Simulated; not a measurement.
# Rb2Pt3Se4, a composed functional: a self-consistent calculation at fixed positions

Program: an electronic-structure code (development build), plane waves with its own PAW datasets. The cell is a known structure type with other elements put in, at an estimated volume. It was generated, and needn't be a real material.

## Input

Lengths are in Å, energies in eV and positions fractional. Keys for the starting density, mixing and convergence are left out.

```yaml
crystal:
  lattice:
    - [-3.244542, 5.504044, 0.0]
    - [3.244542, 0.0, 6.753116]
    - [3.244542, 5.504044, 0.0]
  atoms:
    - { symbol: Rb, position: [0.343, 0.686, 0.657] }
    - { symbol: Rb, position: [0.657, 0.314, 0.343] }
    - { symbol: Pt, position: [0.0, 0.0, 0.0] }
    - { symbol: Se, position: [0.29, 0.24, 0.05] }
    - { symbol: Se, position: [0.95, 0.24, 0.71] }
    - { symbol: Se, position: [0.71, 0.76, 0.95] }
    - { symbol: Se, position: [0.05, 0.76, 0.29] }
    - { symbol: Pt, position: [0.0, 0.0, 0.5] }
    - { symbol: Pt, position: [0.5, 0.0, 0.0] }
kpoints:
  mp_grid: { grid: [4, 3, 4], shift: [0.0, 0.0, 0.0] }
magnetization:
  spin_polarized: false
scf:
  occupations: { method: cold, width: 0.018 }
  lower_state_search: "off"
hamiltonian:
  pseudopotentials: { kind: paw }
  xc: { exchange: r2scan, correlation: pbesol }
basis:
  ecutwfc: 500
```

## Result

- Free energy: -66163.7959 eV per cell, -7351.5329 eV per atom (its zero depends on the PAW datasets)
- Energy extrapolated to zero smearing: -66163.7959 eV per cell
- Valence electrons: 136
- k-points at the start of the run: 17
- Spin: not polarised

Electrons near each atom are the smooth valence density's integral over a sphere (radii in Å: Rb 1.40, Pt 1.40, Se 1.40). The spheres may overlap, only waves up to 11 Å⁻¹ are summed, and the values aren't ionic charges.

| Atom | Electrons |
|---|---|
| Rb 1 | 7.46 |
| Rb 2 | 7.46 |
| Pt 3 | 17.10 |
| Se 4 | 15.28 |
| Se 5 | 15.28 |
| Se 6 | 15.28 |
| Se 7 | 15.28 |
| Pt 8 | 17.14 |
| Pt 9 | 17.14 |

Long-wave Fourier components of the smooth valence density, as its integral over the cell times exp(-iG·r), in electrons:

| h k l | d, Å | Re | Im |
|---|---|---|---|
| 0 1 0 | 6.753 | 46.5 | 0.00 |
| 1 0 1 | 5.504 | -32.0 | 0.00 |
| 1 0 0 | 5.165 | 27.2 | 0.00 |
| 1 -1 0 | 5.165 | 27.2 | 0.00 |
| 0 0 1 | 5.165 | 27.2 | 0.00 |
| 0 1 1 | 5.165 | 27.2 | 0.00 |
| 1 1 1 | 4.266 | -20.0 | 0.00 |
| 1 -1 1 | 4.266 | -20.0 | 0.00 |
| 1 1 0 | 3.506 | 7.33 | 0.00 |
| 1 -2 0 | 3.506 | 7.33 | 0.00 |
| 0 1 -1 | 3.506 | 7.33 | 0.00 |
| 0 2 1 | 3.506 | 7.33 | 0.00 |
| 0 2 0 | 3.377 | -16.9 | 0.00 |
| 1 -1 -1 | 3.244 | 43.1 | 0.00 |

This state isn't known to be the ground state.
